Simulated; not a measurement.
# Ba2Ag2Bi2, a composed functional: a self-consistent calculation at fixed positions

Program: an electronic-structure code (development build), plane waves with its own PAW datasets. The cell is strained, with displaced atoms. It was generated, and needn't be a real material.

## Input

Lengths are in Å, energies in eV and positions fractional. Keys for the starting density, mixing and convergence are left out.

```yaml
crystal:
  lattice:
    - [5.022371, -0.062648, -0.122133]
    - [-2.56544, 4.22887, 0.061534]
    - [-0.225497, 0.000998, 9.098774]
  atoms:
    - { symbol: Ba, position: [0.983329, 0.003322, 0.993964] }
    - { symbol: Ba, position: [0.965415, 0.975258, 0.479946] }
    - { symbol: Ag, position: [0.318915, 0.704584, 0.2465] }
    - { symbol: Ag, position: [0.661093, 0.378676, 0.743496] }
    - { symbol: Bi, position: [0.310477, 0.668687, 0.753067] }
    - { symbol: Bi, position: [0.644149, 0.359753, 0.234725] }
kpoints:
  mp_grid: { grid: [4, 4, 2], shift: [0.0, 0.5, 0.5] }
magnetization:
  spin_polarized: false
scf:
  occupations: { method: fermi_dirac }
  lower_state_search: "off"
hamiltonian:
  pseudopotentials: { kind: paw }
  xc: { exchange: r2scan, correlation: pbe }
basis:
  ecutwfc: 500
```

## Result

- Free energy: -51957.7391 eV per cell, -8659.6232 eV per atom (its zero depends on the PAW datasets)
- Energy extrapolated to zero smearing: -51957.7382 eV per cell
- Valence electrons: 88
- k-points at the start of the run: 16
- Spin: not polarised

Electrons near each atom are the smooth valence density's integral over a sphere (radii in Å: Ba 1.40, Ag 1.40, Bi 1.40). The spheres may overlap, only waves up to 11 Å⁻¹ are summed, and the values aren't ionic charges.

| Atom | Electrons |
|---|---|
| Ba 1 | 7.37 |
| Ba 2 | 7.35 |
| Ag 3 | 18.09 |
| Ag 4 | 18.08 |
| Bi 5 | 13.00 |
| Bi 6 | 13.04 |

Long-wave Fourier components of the smooth valence density, as the integral over the cell of the density times exp(-iG·r), in electrons:

| h k l | d, Å | Re | Im |
|---|---|---|---|
| 0 0 1 | 9.091 | 1.33 | -0.68 |
| 0 0 2 | 4.545 | -41.9 | -1.75 |
| 1 -1 0 | 4.355 | -12.8 | -6.12 |
| 1 0 0 | 4.259 | -14.4 | -0.67 |
| 0 1 0 | 4.197 | -16.5 | 5.91 |
| 1 -1 -1 | 3.994 | -6.81 | -3.15 |
| 1 0 -1 | 3.920 | 8.06 | -1.20 |
| 1 -1 1 | 3.865 | 6.04 | 3.82 |
| 0 1 -1 | 3.811 | -8.15 | 4.72 |
| 0 1 1 | 3.809 | 7.62 | -6.12 |
| 1 0 1 | 3.796 | -8.86 | -0.35 |
| 1 -1 -2 | 3.213 | 29.9 | 4.46 |
| 1 0 -2 | 3.175 | 26.2 | 0.40 |
| 0 1 -2 | 3.084 | 30.8 | -6.87 |

This state isn't known to be the ground state.
